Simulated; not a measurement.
# Ir8P4, RPBE: a self-consistent calculation at fixed positions

Program: an electronic-structure code (development build), plane waves with its own PAW datasets. The cell is a known structure type with other elements put in, at an estimated volume. It was generated, and needn't be a real material.

## Input

Lengths are in Å, energies in eV and positions fractional. Keys for the starting density, mixing and convergence are left out.

```yaml
crystal:
  lattice:
    - [6.981852, 0.0, 0.0]
    - [0.0, 5.963709, 0.0]
    - [0.0, 0.0, 3.702338]
  atoms:
    - { symbol: Ir, position: [0.333, 0.97, 0.25] }
    - { symbol: Ir, position: [0.667, 0.03, 0.75] }
    - { symbol: Ir, position: [0.833, 0.53, 0.75] }
    - { symbol: Ir, position: [0.167, 0.47, 0.25] }
    - { symbol: P, position: [0.9, 0.25, 0.25] }
    - { symbol: P, position: [0.1, 0.75, 0.75] }
    - { symbol: P, position: [0.4, 0.25, 0.75] }
    - { symbol: P, position: [0.6, 0.75, 0.25] }
    - { symbol: Ir, position: [0.93, 0.862, 0.25] }
    - { symbol: Ir, position: [0.07, 0.138, 0.75] }
    - { symbol: Ir, position: [0.43, 0.638, 0.75] }
    - { symbol: Ir, position: [0.57, 0.362, 0.25] }
kpoints:
  mp_grid: { grid: [3, 3, 5], shift: [0.5, 0.0, 0.5] }
magnetization:
  spin_polarized: false
scf:
  occupations: { method: fermi_dirac }
  lower_state_search: "off"
hamiltonian:
  pseudopotentials: { kind: paw }
  xc: rpbe
basis:
  ecutwfc: 420
```

## Result

- Free energy: -98624.8089 eV per cell, -8218.7341 eV per atom (its zero depends on the PAW datasets)
- Energy extrapolated to zero smearing: -98624.6721 eV per cell
- Valence electrons: 156
- k-points at the start of the run: 12
- Spin: not polarised

Electrons near each atom are the smooth valence density's integral over a sphere (radii in Å: Ir 1.40, P 1.39). The spheres may overlap, only waves up to 11 Å⁻¹ are summed, and the values aren't ionic charges.

| Atom | Electrons |
|---|---|
| Ir 1 | 16.27 |
| Ir 2 | 16.27 |
| Ir 3 | 16.27 |
| Ir 4 | 16.27 |
| P 5 | 5.85 |
| P 6 | 5.85 |
| P 7 | 5.85 |
| P 8 | 5.85 |
| Ir 9 | 16.65 |
| Ir 10 | 16.65 |
| Ir 11 | 16.65 |
| Ir 12 | 16.65 |

Long-wave Fourier components of the smooth valence density, as the integral over the cell of the density times exp(-iG·r), in electrons:

| h k l | d, Å | Re | Im |
|---|---|---|---|
| 1 1 0 | 4.535 | 5.00 | 0.00 |
| 1 -1 0 | 4.535 | 5.00 | 0.00 |
| 2 0 0 | 3.491 | 9.00 | 0.00 |
| 1 0 1 | 3.271 | -14.2 | 0.00 |
| 1 0 -1 | 3.271 | 14.2 | 0.00 |
| 2 1 0 | 3.013 | -23.4 | 0.00 |
| 2 -1 0 | 3.013 | 23.4 | 0.00 |
| 0 2 0 | 2.982 | 23.7 | 0.00 |
| 1 1 1 | 2.868 | 17.6 | 0.00 |
| 1 1 -1 | 2.868 | -17.6 | 0.00 |
| 1 -1 1 | 2.868 | -17.6 | 0.00 |
| 1 -1 -1 | 2.868 | 17.6 | 0.00 |
| 1 2 0 | 2.742 | -3.58 | 0.00 |
| 1 -2 0 | 2.742 | 3.58 | 0.00 |

This state isn't known to be the ground state.
